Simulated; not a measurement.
# SrZn, a composed functional: a self-consistent calculation at fixed positions

Program: an electronic-structure code (development build), plane waves with its own PAW datasets. The cell is a known structure type with other elements put in, at an estimated volume. It was generated, and needn't be a real material.

## Input

Lengths are in Å, energies in eV and positions fractional. Keys for the starting density, mixing and convergence are left out.

```yaml
crystal:
  lattice:
    - [3.936545, 0.0, 0.0]
    - [0.0, 3.936545, 0.0]
    - [0.0, 0.0, 3.936545]
  atoms:
    - { symbol: Sr, position: [0.5, 0.5, 0.5] }
    - { symbol: Zn, position: [0.0, 0.0, 0.0] }
kpoints:
  mp_grid: { grid: [5, 5, 5], shift: [0.0, 0.0, 0.0] }
magnetization:
  spin_polarized: false
scf:
  occupations: { method: fermi_dirac }
  lower_state_search: "off"
hamiltonian:
  pseudopotentials: { kind: paw }
  xc: { exchange: r2scan, correlation: pbe }
basis:
  ecutwfc: 500
```

## Result

- Free energy: -6879.9528 eV per cell, -3439.9764 eV per atom (its zero depends on the PAW datasets)
- Energy extrapolated to zero smearing: -6879.9314 eV per cell
- Valence electrons: 22
- k-points at the start of the run: 10
- Spin: not polarised

Electrons near each atom are the smooth valence density's integral over a sphere (radii in Å: Sr 1.40, Zn 1.40). The spheres may overlap, only waves up to 11 Å⁻¹ are summed, and the values aren't ionic charges.

| Atom | Electrons |
|---|---|
| Sr 1 | 8.00 |
| Zn 2 | 11.01 |

Long-wave Fourier components of the smooth valence density, as the integral over the cell of the density times exp(-iG·r), in electrons:

| h k l | d, Å | Re | Im |
|---|---|---|---|
| 0 0 1 | 3.937 | 3.66 | 0.00 |
| 0 1 0 | 3.937 | 3.66 | 0.00 |
| 1 0 0 | 3.937 | 3.66 | 0.00 |
| 0 1 1 | 2.784 | 12.2 | 0.00 |
| 0 1 -1 | 2.784 | 12.2 | 0.00 |
| 1 0 1 | 2.784 | 12.2 | 0.00 |
| 1 0 -1 | 2.784 | 12.2 | 0.00 |
| 1 1 0 | 2.784 | 12.2 | 0.00 |
| 1 -1 0 | 2.784 | 12.2 | 0.00 |
| 1 1 1 | 2.273 | 3.83 | 0.00 |
| 1 1 -1 | 2.273 | 3.83 | 0.00 |
| 1 -1 1 | 2.273 | 3.83 | 0.00 |
| 1 -1 -1 | 2.273 | 3.83 | 0.00 |
| 0 0 2 | 1.968 | 8.56 | 0.00 |

This state isn't known to be the ground state.
